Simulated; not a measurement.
# CdVO3, r2SCAN: a self-consistent calculation at fixed positions

Program: an electronic-structure code (development build), plane waves with its own PAW datasets. The cell is a known structure type with other elements put in, then strained and with its atoms displaced. It was generated, and needn't be a real material.

## Input

Lengths are in Å, energies in eV and positions fractional. Keys for the starting density, mixing and convergence are left out.

```yaml
crystal:
  lattice:
    - [3.743162, -0.015517, 0.001819]
    - [-0.015517, 3.75502, 0.017288]
    - [0.002244, 0.021334, 4.655425]
  atoms:
    - { symbol: Cd, position: [0.949012, 0.038508, 0.980148] }
    - { symbol: V, position: [0.542625, 0.515501, 0.572944] }
    - { symbol: O, position: [0.57833, 0.471232, 0.219414] }
    - { symbol: O, position: [0.45719, 0.056787, 0.664019] }
    - { symbol: O, position: [0.023161, 0.506713, 0.65614] }
kpoints:
  mp_grid: { grid: [5, 5, 4], shift: [0.0, 0.0, 0.5] }
magnetization:
  spin_polarized: true
scf:
  occupations: { method: fermi_dirac, width: 0.0597 }
hamiltonian:
  pseudopotentials: { kind: paw }
  xc: r2scan
basis:
  ecutwfc: 500
```

## Result

- Free energy: -12892.2322 eV per cell, -2578.4464 eV per atom (its zero depends on the PAW datasets)
- Energy extrapolated to zero smearing: -12892.2227 eV per cell
- Valence electrons: 51
- k-points at the start of the run: 50
- Spin: collinear
- Total spin moment of the cell: about 0.9 μB

Electrons near each atom are the smooth valence density's integral over a sphere (radii in Å: Cd 1.40, V 1.40, O 0.95). The spheres may overlap, only waves up to 11 Å⁻¹ are summed, and the values aren't ionic charges. The spin moments are the program's own, from other spheres that don't overlap.

| Atom | Electrons | Spin moment, μB |
|---|---|---|
| Cd 1 | 18.51 | 0.03 |
| V 2 | 13.89 | 0.60 |
| O 3 | 5.72 | -0.05 |
| O 4 | 5.75 | -0.01 |
| O 5 | 5.75 | 0.00 |

Long-wave Fourier components of the smooth valence density, as the integral over the cell of the density times exp(-iG·r), in electrons:

| h k l | d, Å | Re | Im |
|---|---|---|---|
| 0 0 1 | 4.655 | 2.32 | 10.5 |
| 0 1 0 | 3.755 | 0.21 | -5.22 |
| 1 0 0 | 3.743 | 1.15 | 7.57 |
| 0 1 1 | 2.936 | 19.9 | -1.01 |
| 1 0 1 | 2.918 | 20.5 | 5.58 |
| 1 0 -1 | 2.916 | 16.3 | 1.55 |
| 0 1 -1 | 2.910 | 18.9 | -5.57 |
| 1 -1 0 | 2.662 | 13.5 | 0.71 |
| 1 1 0 | 2.640 | 14.9 | -1.78 |
| 0 0 2 | 2.328 | 8.28 | -10.6 |
| 1 -1 -1 | 2.317 | 8.27 | 11.6 |
| 1 -1 1 | 2.305 | 6.47 | 3.01 |
| 1 1 1 | 2.304 | 8.69 | -3.09 |
| 1 1 -1 | 2.289 | 10.6 | 7.53 |

This state isn't known to be the ground state.
